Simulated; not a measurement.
# ReNSn3, PBE: a self-consistent calculation at fixed positions

Program: an electronic-structure code (development build), plane waves with its own PAW datasets. The cell is a known structure type with other elements put in, then strained and with its atoms displaced. It was generated, and needn't be a real material.

## Input

Lengths are in Å, energies in eV and positions fractional. Keys for the starting density, mixing and convergence are left out.

```yaml
crystal:
  lattice:
    - [4.569967, -0.072654, 0.047884]
    - [-0.072654, 4.593763, 0.032122]
    - [0.047884, 0.032122, 4.815115]
  atoms:
    - { symbol: Re, position: [0.006492, 0.000727, 0.007877] }
    - { symbol: "N", position: [0.506168, 0.49569, 0.499826] }
    - { symbol: Sn, position: [0.508372, 0.485514, 0.001137] }
    - { symbol: Sn, position: [0.000373, 0.488139, 0.495871] }
    - { symbol: Sn, position: [0.499765, 0.006681, 0.483395] }
kpoints:
  mp_grid: { grid: [4, 4, 4], shift: [0.5, 0.0, 0.5] }
magnetization:
  spin_polarized: false
scf:
  occupations: { method: fermi_dirac }
  lower_state_search: "off"
hamiltonian:
  pseudopotentials: { kind: paw }
  xc: pbe
basis:
  ecutwfc: 420
```

## Result

- Free energy: -29319.2641 eV per cell, -5863.8528 eV per atom (its zero depends on the PAW datasets)
- Energy extrapolated to zero smearing: -29319.1750 eV per cell
- Valence electrons: 62
- k-points at the start of the run: 32
- Spin: not polarised

Electrons near each atom are the smooth valence density's integral over a sphere (radii in Å: Re 1.40, N 1.02, Sn 1.40). The spheres may overlap, only waves up to 11 Å⁻¹ are summed, and the values aren't ionic charges.

| Atom | Electrons |
|---|---|
| Re 1 | 13.15 |
| N 2 | 4.84 |
| Sn 3 | 12.14 |
| Sn 4 | 12.19 |
| Sn 5 | 12.19 |

Long-wave Fourier components of the smooth valence density, as its integral over the cell times exp(-iG·r), in electrons:

| h k l | d, Å | Re | Im |
|---|---|---|---|
| 0 0 1 | 4.814 | -3.51 | -2.10 |
| 0 1 0 | 4.592 | -3.47 | -2.40 |
| 1 0 0 | 4.567 | -3.53 | 0.22 |
| 1 0 1 | 3.348 | 3.86 | 0.28 |
| 0 1 1 | 3.346 | 3.90 | -0.84 |
| 0 1 -1 | 3.299 | 3.96 | 1.34 |
| 1 -1 0 | 3.291 | 3.81 | -1.50 |
| 1 0 -1 | 3.280 | 3.79 | -0.30 |
| 1 1 0 | 3.188 | 3.72 | -0.40 |
| 1 -1 1 | 2.723 | 26.2 | -0.82 |
| 1 -1 -1 | 2.711 | 26.1 | -1.89 |
| 1 1 1 | 2.688 | 25.9 | 0.75 |
| 1 1 -1 | 2.629 | 25.3 | -0.31 |
| 0 0 2 | 2.407 | 28.4 | 0.97 |

This state isn't known to be the ground state.
